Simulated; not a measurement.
# TlBr, a composed functional: a self-consistent calculation at fixed positions

Program: an electronic-structure code (development build), plane waves with its own PAW datasets. The cell is a slab in vacuum. It was generated, and needn't be a real material.

## Input

Lengths are in Å, energies in eV and positions fractional. Keys for the starting density, mixing and convergence are left out.

```yaml
crystal:
  lattice:
    - [4.002816, 0.0, 0.0]
    - [-0.140534, 5.537403, 0.0]
    - [0.0, 0.0, 17.28581774]
  atoms:
    - { symbol: Tl, position: [0.994721, 0.229816, 0.50826741] }
    - { symbol: Br, position: [0.469151, 0.761205, 0.49173259] }
kpoints:
  mp_grid: { grid: [5, 3, 1], shift: [0.5, 0.0, 0.0] }
magnetization:
  spin_polarized: false
scf:
  occupations: { method: fermi_dirac }
  lower_state_search: "off"
hamiltonian:
  pseudopotentials: { kind: paw }
  xc:
    exchange: { pbe: { weight: 1.0, kappa: 1.225, mu: 0.1877 } }
    correlation: pbe
efield:
  axis: 3
  dipole_correction: true
basis:
  ecutwfc: 420
```

## Result

- Free energy: -14169.1352 eV per cell, -7084.5676 eV per atom (its zero depends on the PAW datasets)
- Energy extrapolated to zero smearing: -14169.1352 eV per cell
- Valence electrons: 20
- k-points at the start of the run: 8
- Spin: not polarised

Electrons near each atom are the smooth valence density's integral over a sphere (radii in Å: Tl 1.40, Br 1.40). The spheres may overlap, only waves up to 11 Å⁻¹ are summed, and the values aren't ionic charges.

| Atom | Electrons |
|---|---|
| Tl 1 | 11.09 |
| Br 2 | 6.02 |

Long-wave Fourier components of the smooth valence density, as its integral over the cell times exp(-iG·r), in electrons:

| h k l | d, Å | Re | Im |
|---|---|---|---|
| 0 0 1 | 17.286 | -19.5 | 0.28 |
| 0 0 2 | 8.643 | 18.1 | -0.55 |
| 0 0 3 | 5.762 | -16.1 | 0.80 |
| 0 1 0 | 5.537 | 1.70 | -4.55 |
| 0 1 1 | 5.273 | -0.85 | 4.58 |
| 0 1 -1 | 5.273 | -2.47 | 4.49 |
| 0 1 2 | 4.662 | 0.05 | -4.56 |
| 0 1 -2 | 4.662 | 3.07 | -4.40 |
| 0 0 4 | 4.322 | 13.7 | -1.01 |
| 1 0 0 | 4.002 | 4.48 | -0.55 |
| 0 1 3 | 3.993 | 0.63 | 4.49 |
| 0 1 -3 | 3.993 | -3.43 | 4.26 |
| 1 0 1 | 3.898 | -4.51 | 1.19 |
| 1 0 -1 | 3.898 | -4.40 | -0.14 |

This state isn't known to be the ground state.
